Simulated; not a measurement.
# TaCuN2, a composed functional: a self-consistent calculation at fixed positions

Program: an electronic-structure code (development build), plane waves with its own PAW datasets. The cell matches entry 4030363 of the Crystallography Open Database, at 1.010 times its volume per atom.

## Input

Lengths are in Å, energies in eV and positions fractional. Keys for the starting density, mixing and convergence are left out.

```yaml
crystal:
  lattice:
    - [3.146879, 0.0, 0.0]
    - [-1.573439, 2.725281, 0.0]
    - [0.0, -1.816851, 5.832834]
  atoms:
    - { symbol: Ta, position: [0.5, 0.0, 0.5] }
    - { symbol: Cu, position: [0.0, 0.0, 0.0], spin: 1.0 }
    - { symbol: "N", position: [0.119, 0.238, 0.357] }
    - { symbol: "N", position: [0.881, 0.762, 0.643] }
kpoints:
  mp_grid: { grid: [4, 4, 2], shift: [0, 0, 0] }
magnetization:
  spin_polarized: true
scf:
  occupations: { method: fermi_dirac }
hamiltonian:
  pseudopotentials: { kind: paw }
  xc: { preset: r2scan0, exx: 0.309 }
basis:
  ecutwfc: 500
```

## Result

The hybrid ran on the mesh above. Its free energy and density were then corrected to a 7×7×3 mesh, by adding the change that an r2SCAN run showed between the two meshes.

- Free energy: -17338.0734 eV per cell, -4334.5184 eV per atom (its zero depends on the PAW datasets)
- Valence electrons: 42
- k-points at the start of the run: 14
- Spin: collinear, with every site's spin moment under 0.01 μB

Electrons near each atom are the smooth valence density's integral over a sphere (radii in Å: Ta 1.40, Cu 1.40, N 1.02). The spheres may overlap, only waves up to 11 Å⁻¹ are summed, and the values aren't ionic charges.

| Atom | Electrons |
|---|---|
| Ta 1 | 12.06 |
| Cu 2 | 18.39 |
| N 3 | 5.28 |
| N 4 | 5.28 |

Long-wave Fourier components of the smooth valence density, as its integral over the cell times exp(-iG·r), in electrons:

| h k l | d, Å | Re | Im |
|---|---|---|---|
| 0 0 1 | 5.833 | 1.34 | 0.00 |
| 0 0 2 | 2.916 | 19.1 | 0.00 |
| 0 1 -1 | 2.693 | 13.0 | 0.00 |
| 1 0 0 | 2.693 | 13.0 | 0.00 |
| 1 -1 0 | 2.693 | 13.0 | 0.00 |
| 0 1 0 | 2.602 | 19.4 | 0.00 |
| 1 0 -1 | 2.602 | 19.4 | 0.00 |
| 1 -1 1 | 2.602 | 19.4 | 0.00 |
| 1 0 1 | 2.313 | 12.0 | 0.00 |
| 1 -1 -1 | 2.313 | 12.0 | 0.00 |
| 0 1 -2 | 2.313 | 12.0 | 0.00 |
| 0 1 1 | 2.150 | 4.15 | 0.00 |
| 1 0 -2 | 2.150 | 4.15 | 0.00 |
| 1 -1 2 | 2.150 | 4.15 | 0.00 |

This state isn't known to be the ground state.
